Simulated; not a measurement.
# Nb2Cu4Se8K2, PBE: a self-consistent calculation at fixed positions

Program: an electronic-structure code (development build), plane waves with its own PAW datasets. The cell is a slab in vacuum. It was generated, and needn't be a real material.

## Input

Lengths are in Å, energies in eV and positions fractional. Keys for the starting density, mixing and convergence are left out.

```yaml
crystal:
  lattice:
    - [9.952043, 0.0, 0.0]
    - [1.585946, -5.224663, 0.0]
    - [0.0, 0.0, 20.067397]
  atoms:
    - { symbol: Nb, position: [0.237719, 0.371819, 0.141019] }
    - { symbol: Nb, position: [0.76313, 0.60667, 0.332506] }
    - { symbol: Cu, position: [0.994867, 0.471007, 0.235625] }
    - { symbol: Cu, position: [0.008211, 0.467224, 0.048481] }
    - { symbol: Se, position: [0.002977, 0.738933, 0.141111] }
    - { symbol: Se, position: [0.985981, 0.733596, 0.325989] }
    - { symbol: K, position: [0.630638, 0.923961, 0.137642] }
    - { symbol: K, position: [0.370286, 0.544276, 0.333012] }
    - { symbol: Se, position: [0.435894, 0.524258, 0.137902] }
    - { symbol: Se, position: [0.567966, 0.954969, 0.331498] }
    - { symbol: Cu, position: [0.210562, 0.872129, 0.148193] }
    - { symbol: Cu, position: [0.793745, 0.092175, 0.334987] }
    - { symbol: Se, position: [0.217096, 0.150199, 0.242632] }
    - { symbol: Se, position: [0.767657, 0.365162, 0.235021] }
    - { symbol: Se, position: [0.21707, 0.145127, 0.047569] }
    - { symbol: Se, position: [0.768377, 0.370252, 0.051282] }
kpoints:
  mp_grid: { grid: [2, 4, 1], shift: [0.5, 0.0, 0.0] }
magnetization:
  spin_polarized: false
scf:
  occupations: { method: fermi_dirac }
  lower_state_search: "off"
hamiltonian:
  pseudopotentials: { kind: paw }
  xc: pbe
basis:
  ecutwfc: 420
```

## Result

- Free energy: -82439.1706 eV per cell, -5152.4482 eV per atom (its zero depends on the PAW datasets)
- Energy extrapolated to zero smearing: -82438.9855 eV per cell
- Valence electrons: 248
- k-points at the start of the run: 4
- Spin: not polarised

Electrons near each atom are the smooth valence density's integral over a sphere (radii in Å: Nb 1.40, Cu 1.40, Se 1.40, K 1.40). The spheres may overlap, only waves up to 11 Å⁻¹ are summed, and the values aren't ionic charges.

| Atom | Electrons |
|---|---|
| Nb 1 | 11.66 |
| Nb 2 | 11.51 |
| Cu 3 | 18.76 |
| Cu 4 | 18.48 |
| Se 5 | 15.14 |
| Se 6 | 15.17 |
| K 7 | 7.81 |
| K 8 | 7.80 |
| Se 9 | 15.15 |
| Se 10 | 15.20 |
| Cu 11 | 18.72 |
| Cu 12 | 18.60 |
| Se 13 | 15.20 |
| Se 14 | 15.15 |
| Se 15 | 15.27 |
| Se 16 | 14.75 |

Long-wave Fourier components of the smooth valence density, as its integral over the cell times exp(-iG·r), in electrons:

| h k l | d, Å | Re | Im |
|---|---|---|---|
| 0 0 1 | 20.067 | 62.2 | -185 |
| 0 0 2 | 10.034 | -59.2 | -44.6 |
| 1 0 0 | 9.523 | 49.2 | 1.59 |
| 1 0 1 | 8.603 | 27.9 | -66.5 |
| 1 0 -1 | 8.603 | 19.5 | -0.88 |
| 1 0 2 | 6.907 | -59.3 | -25.8 |
| 1 0 -2 | 6.907 | 45.8 | 7.46 |
| 0 0 3 | 6.689 | 24.6 | -19.1 |
| 1 0 3 | 5.474 | -3.31 | 56.9 |
| 1 0 -3 | 5.474 | 18.5 | 45.2 |
| 1 1 0 | 5.272 | -24.9 | -7.45 |
| 0 1 0 | 5.225 | -27.7 | -8.76 |
| 1 1 1 | 5.099 | -5.33 | -9.19 |
| 1 1 -1 | 5.099 | -9.55 | -39.0 |

This state isn't known to be the ground state.
